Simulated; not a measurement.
# Tl2Fe4O8, BLYP: a self-consistent calculation at fixed positions

Program: an electronic-structure code (development build), plane waves with its own PAW datasets. The cell is a slab in vacuum. It was generated, and needn't be a real material.

## Input

Lengths are in Å, energies in eV and positions fractional. Keys for the starting density, mixing and convergence are left out.

```yaml
crystal:
  lattice:
    - [6.140326, 0.0, 0.0]
    - [3.255031, 5.446827, 0.0]
    - [0.0, 0.0, 21.31772993]
  atoms:
    - { symbol: Tl, position: [0.333802, 0.352211, 0.55654822] }
    - { symbol: Tl, position: [0.013748, 0.033846, 0.50231169] }
    - { symbol: Fe, position: [0.534599, 0.514939, 0.39872914] }
    - { symbol: Fe, position: [0.677553, 0.708244, 0.52243729] }
    - { symbol: Fe, position: [0.527103, 0.024643, 0.40297683] }
    - { symbol: Fe, position: [0.042241, 0.517325, 0.40961551] }
    - { symbol: O, position: [0.521753, 0.523758, 0.59263022] }
    - { symbol: O, position: [0.014617, 0.003922, 0.60127087] }
    - { symbol: O, position: [0.525156, 0.970718, 0.59405447] }
    - { symbol: O, position: [0.388488, 0.864202, 0.46366004] }
    - { symbol: O, position: [0.359163, 0.367167, 0.45605961] }
    - { symbol: O, position: [0.857774, 0.829497, 0.47329832] }
    - { symbol: O, position: [0.999563, 0.523736, 0.58823059] }
    - { symbol: O, position: [0.835292, 0.410092, 0.46449989] }
kpoints:
  mp_grid: { grid: [4, 4, 1], shift: [0.5, 0.5, 0.0] }
magnetization:
  spin_polarized: false
scf:
  occupations: { method: cold, width: 0.1007 }
  lower_state_search: "off"
hamiltonian:
  pseudopotentials: { kind: paw }
  xc: blyp
efield:
  axis: 3
  dipole_correction: true
  amplitude: -0.199
basis:
  ecutwfc: 420
```

## Result

- Free energy: -45426.0624 eV per cell, -3244.7187 eV per atom (its zero depends on the PAW datasets)
- Energy extrapolated to zero smearing: -45426.0674 eV per cell
- Valence electrons: 138
- k-points at the start of the run: 8
- Spin: not polarised

Electrons near each atom are the smooth valence density's integral over a sphere (radii in Å: Tl 1.40, Fe 1.40, O 0.95). The spheres may overlap, only waves up to 11 Å⁻¹ are summed, and the values aren't ionic charges.

| Atom | Electrons |
|---|---|
| Tl 1 | 11.66 |
| Tl 2 | 11.44 |
| Fe 3 | 15.10 |
| Fe 4 | 15.71 |
| Fe 5 | 15.13 |
| Fe 6 | 15.40 |
| O 7 | 5.34 |
| O 8 | 5.25 |
| O 9 | 5.33 |
| O 10 | 5.58 |
| O 11 | 5.58 |
| O 12 | 5.61 |
| O 13 | 5.50 |
| O 14 | 5.57 |

Long-wave Fourier components of the smooth valence density, as its integral over the cell times exp(-iG·r), in electrons:

| h k l | d, Å | Re | Im |
|---|---|---|---|
| 0 0 1 | 21.318 | -123 | -11.9 |
| 0 0 2 | 10.659 | 82.4 | 18.9 |
| 0 0 3 | 7.106 | -32.5 | -18.5 |
| 0 1 0 | 5.447 | -16.0 | 8.39 |
| 1 1 0 | 5.426 | -21.0 | 0.43 |
| 0 0 4 | 5.329 | -9.97 | 11.5 |
| 0 1 1 | 5.277 | 13.1 | -1.69 |
| 0 1 -1 | 5.277 | 13.3 | -14.9 |
| 1 0 0 | 5.271 | -16.4 | 7.04 |
| 1 1 1 | 5.258 | 20.5 | 5.39 |
| 1 1 -1 | 5.258 | 17.1 | -4.28 |
| 1 0 1 | 5.117 | 14.5 | 0.20 |
| 1 0 -1 | 5.117 | 11.3 | -14.0 |
| 0 1 2 | 4.850 | -5.67 | -1.97 |

This state isn't known to be the ground state.
